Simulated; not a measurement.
# EuI2, PBE: a self-consistent calculation at fixed positions

Program: an electronic-structure code (development build), plane waves with its own PAW datasets. The cell is a known structure type with other elements put in, at an estimated volume. It was generated, and needn't be a real material.

## Input

Lengths are in Å, energies in eV and positions fractional. Keys for the starting density, mixing and convergence are left out.

```yaml
crystal:
  lattice:
    - [2.305036, 3.992435, 0.0]
    - [-2.305036, 3.992435, 0.0]
    - [0.0, 0.0, 7.162075]
  atoms:
    - { symbol: Eu, position: [0.0, 0.0, 0.0] }
    - { symbol: I, position: [0.33333, 0.33334, 0.25] }
    - { symbol: I, position: [0.66667, 0.66666, 0.75] }
kpoints:
  mp_grid: { grid: [5, 5, 3], shift: [0.0, 0.0, 0.0] }
magnetization:
  spin_polarized: false
scf:
  occupations: { method: fermi_dirac }
  lower_state_search: "off"
hamiltonian:
  pseudopotentials: { kind: paw }
  xc: pbe
basis:
  ecutwfc: 420
```

## Result

- Free energy: -23790.1153 eV per cell, -7930.0384 eV per atom (its zero depends on the PAW datasets)
- Energy extrapolated to zero smearing: -23789.6533 eV per cell
- Valence electrons: 51
- k-points at the start of the run: 12
- Spin: not polarised

Electrons near each atom are the smooth valence density's integral over a sphere (radii in Å: Eu 1.40, I 1.40). The spheres may overlap, only waves up to 11 Å⁻¹ are summed, and the values aren't ionic charges.

| Atom | Electrons |
|---|---|
| Eu 1 | 14.75 |
| I 2 | 15.15 |
| I 3 | 15.15 |

Long-wave Fourier components of the smooth valence density, as the integral over the cell of the density times exp(-iG·r), in electrons:

| h k l | d, Å | Re | Im |
|---|---|---|---|
| 0 0 1 | 7.162 | 14.9 | 0.00 |
| 0 1 0 | 3.992 | -0.57 | 0.00 |
| 1 0 0 | 3.992 | -0.57 | 0.00 |
| 1 1 0 | 3.992 | -0.57 | 0.00 |
| 0 0 2 | 3.581 | -12.0 | 0.00 |
| 0 1 1 | 3.487 | -8.86 | 0.00 |
| 0 1 -1 | 3.487 | 30.6 | 0.00 |
| 1 0 1 | 3.487 | -8.86 | 0.00 |
| 1 0 -1 | 3.487 | 30.6 | 0.00 |
| 1 1 1 | 3.487 | 30.6 | 0.00 |
| 1 1 -1 | 3.487 | -8.86 | 0.00 |
| 0 1 2 | 2.666 | 17.7 | 0.00 |
| 0 1 -2 | 2.666 | 17.9 | 0.00 |
| 1 0 2 | 2.666 | 17.7 | 0.00 |

This state isn't known to be the ground state. Spin polarisation was switched off, and a magnetic state may lie much lower.
